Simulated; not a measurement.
# K2La2Ti2F8, PBE +U: a self-consistent calculation at fixed positions

Program: an electronic-structure code (development build), plane waves with its own PAW datasets. The cell is a known structure type with other elements put in, then strained and with its atoms displaced. It was generated, and needn't be a real material.

## Input

Lengths are in Å, energies in eV and positions fractional. Keys for the starting density, mixing and convergence are left out.

```yaml
crystal:
  lattice:
    - [4.073376, -0.092175, -0.091003]
    - [-0.092175, 3.941949, -0.056074]
    - [-0.319081, -0.196609, 14.755766]
  atoms:
    - { symbol: K, position: [0.250836, 0.262365, 0.595725] }
    - { symbol: K, position: [0.754612, 0.734309, 0.405223] }
    - { symbol: La, position: [0.248931, 0.249408, 0.895168] }
    - { symbol: La, position: [0.752713, 0.751131, 0.109742] }
    - { symbol: Ti, position: [0.757695, 0.752517, 0.744072] }
    - { symbol: Ti, position: [0.26088, 0.24777, 0.254124] }
    - { symbol: F, position: [0.743203, 0.240921, 0.77099] }
    - { symbol: F, position: [0.267853, 0.758997, 0.769625] }
    - { symbol: F, position: [0.239979, 0.756894, 0.226686] }
    - { symbol: F, position: [0.756065, 0.251357, 0.224898] }
    - { symbol: F, position: [0.245799, 0.24334, 0.389796] }
    - { symbol: F, position: [0.754403, 0.744949, 0.612602] }
    - { symbol: F, position: [0.24427, 0.248602, 0.070612] }
    - { symbol: F, position: [0.753128, 0.742665, 0.931261] }
kpoints:
  mp_grid: { grid: [5, 5, 2], shift: [0.5, 0.0, 0.0] }
magnetization:
  spin_polarized: false
scf:
  occupations: { method: gaussian, width: 0.2095 }
  lower_state_search: "off"
hamiltonian:
  pseudopotentials: { kind: paw }
  xc: pbe
  hubbard:
    projectors: all-electron-ortho-atomic
    sites: [{ species: Ti, l: d, u_eff: 4.79 }]
basis:
  ecutwfc: 420
```

## Result

- Free energy: -27046.1068 eV per cell, -1931.8648 eV per atom (its zero depends on the PAW datasets)
- Energy extrapolated to zero smearing: -27045.9925 eV per cell
- Valence electrons: 120
- k-points at the start of the run: 26
- Spin: not polarised

Electrons near each atom are the smooth valence density's integral over a sphere (radii in Å: K 1.40, La 1.40, Ti 1.40, F 0.96). The spheres may overlap, only waves up to 11 Å⁻¹ are summed, and the values aren't ionic charges.

| Atom | Electrons |
|---|---|
| K 1 | 7.85 |
| K 2 | 7.86 |
| La 3 | 8.21 |
| La 4 | 8.24 |
| Ti 5 | 11.41 |
| Ti 6 | 11.31 |
| F 7 | 6.79 |
| F 8 | 6.77 |
| F 9 | 6.80 |
| F 10 | 6.78 |
| F 11 | 6.71 |
| F 12 | 6.73 |
| F 13 | 6.66 |
| F 14 | 6.65 |

Eigenvalues of the Hubbard occupation matrices (for one spin):

- Ti 5 3d: 0.06 0.06 0.10 0.13 0.97
- Ti 6 3d: 0.06 0.06 0.10 0.13 0.97

Long-wave Fourier components of the smooth valence density, as its integral over the cell times exp(-iG·r), in electrons:

| h k l | d, Å | Re | Im |
|---|---|---|---|
| 0 0 1 | 14.740 | 7.07 | -0.16 |
| 0 0 2 | 7.370 | -26.5 | -1.15 |
| 0 0 3 | 4.913 | -1.89 | -0.33 |
| 1 0 0 | 4.067 | 0.43 | 0.06 |
| 1 0 -1 | 3.966 | 16.2 | 0.70 |
| 0 1 0 | 3.938 | -0.07 | -0.01 |
| 1 0 1 | 3.876 | -16.0 | -0.73 |
| 0 1 -1 | 3.832 | 17.1 | -0.36 |
| 0 1 1 | 3.777 | -15.3 | -0.10 |
| 0 0 4 | 3.685 | 5.18 | 2.49 |
| 1 0 -2 | 3.631 | -2.50 | 0.07 |
| 0 1 -2 | 3.516 | -4.52 | -0.50 |
| 1 0 2 | 3.495 | 3.87 | -0.67 |
| 0 1 2 | 3.432 | 1.35 | -0.21 |

This state isn't known to be the ground state.
